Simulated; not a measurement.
# O6Nd2Fe2, r2SCAN +U: a self-consistent calculation at fixed positions

Program: an electronic-structure code (development build), plane waves with its own PAW datasets. The cell is a known structure type with other elements put in, at an estimated volume. It was generated, and needn't be a real material.

## Input

Lengths are in Å, energies in eV and positions fractional. Keys for the starting density, mixing and convergence are left out.

```yaml
crystal:
  lattice:
    - [2.669246, 1.541095, 4.331437]
    - [-2.669246, 1.541095, 4.331437]
    - [0.0, -3.082179, 4.331437]
  atoms:
    - { symbol: O, position: [0.7943, 0.7057, 0.25] }
    - { symbol: O, position: [0.25, 0.7943, 0.7057] }
    - { symbol: O, position: [0.7057, 0.25, 0.7943] }
    - { symbol: O, position: [0.2057, 0.2943, 0.75] }
    - { symbol: O, position: [0.75, 0.2057, 0.2943] }
    - { symbol: O, position: [0.2943, 0.75, 0.2057] }
    - { symbol: Nd, position: [0.25, 0.25, 0.25], spin: 3.0 }
    - { symbol: Nd, position: [0.75, 0.75, 0.75], spin: -3.0 }
    - { symbol: Fe, position: [0.0, 0.0, 0.0], spin: 4.0 }
    - { symbol: Fe, position: [0.5, 0.5, 0.5], spin: -4.0 }
kpoints:
  mp_grid: { grid: [4, 4, 4], shift: [0.0, 0.0, 0.0] }
magnetization:
  spin_polarized: true
  magnetic_field: 8.28
scf:
  occupations: { method: fermi_dirac, width: 0.1085 }
hamiltonian:
  pseudopotentials: { kind: paw }
  xc: r2scan
  hubbard:
    projectors: all-electron-ortho-atomic
    sites:
      - { species: Fe, l: d, u_eff: 3.59 }
      - { species: Nd, l: f, u_eff: 2.39 }
basis:
  ecutwfc: 500
```

## Result

- Free energy: -27081.2137 eV per cell, -2708.1214 eV per atom (its zero depends on the PAW datasets)
- Energy extrapolated to zero smearing: -27081.2136 eV per cell
- Valence electrons: 96
- k-points at the start of the run: 36 (the crystal's symmetry wasn't imposed)
- Spin: collinear
- Total spin moment of the cell: about 0.0 μB

Electrons near each atom are the smooth valence density's integral over a sphere (radii in Å: O 0.95, Nd 1.40, Fe 1.40). The spheres may overlap, only waves up to 11 Å⁻¹ are summed, and the values aren't ionic charges. The spin moments are the program's own, from other spheres that don't overlap.

| Atom | Electrons | Spin moment, μB |
|---|---|---|
| O 1 | 5.85 | 0.00 |
| O 2 | 5.85 | 0.00 |
| O 3 | 5.85 | 0.00 |
| O 4 | 5.85 | 0.00 |
| O 5 | 5.85 | 0.00 |
| O 6 | 5.85 | 0.00 |
| Nd 7 | 11.42 | 2.92 |
| Nd 8 | 11.42 | -2.92 |
| Fe 9 | 16.95 | 3.84 |
| Fe 10 | 16.95 | -3.84 |

Long-wave Fourier components of the smooth valence density, as the integral over the cell of the density times exp(-iG·r), in electrons:

| h k l | d, Å | Re | Im |
|---|---|---|---|
| 1 1 0 | 3.767 | 17.8 | 0.00 |
| 1 0 1 | 3.767 | 17.8 | 0.00 |
| 0 1 1 | 3.767 | 17.8 | 0.00 |
| 0 1 -1 | 2.669 | 22.9 | 0.00 |
| 1 0 -1 | 2.669 | 22.9 | 0.00 |
| 1 -1 0 | 2.669 | 22.9 | 0.00 |
| 2 1 1 | 2.658 | 24.1 | 0.00 |
| 1 2 1 | 2.658 | 24.1 | 0.00 |
| 1 1 2 | 2.658 | 24.1 | 0.00 |
| 2 1 0 | 2.272 | -7.84 | 0.00 |
| 1 2 0 | 2.272 | 7.84 | 0.00 |
| 1 0 2 | 2.272 | -7.84 | -0.01 |
| 0 1 2 | 2.272 | 7.84 | 0.01 |
| 2 0 1 | 2.272 | 7.84 | 0.00 |

This state isn't known to be the ground state. An open f shell has many self-consistent states, and a run often ends in a higher one.
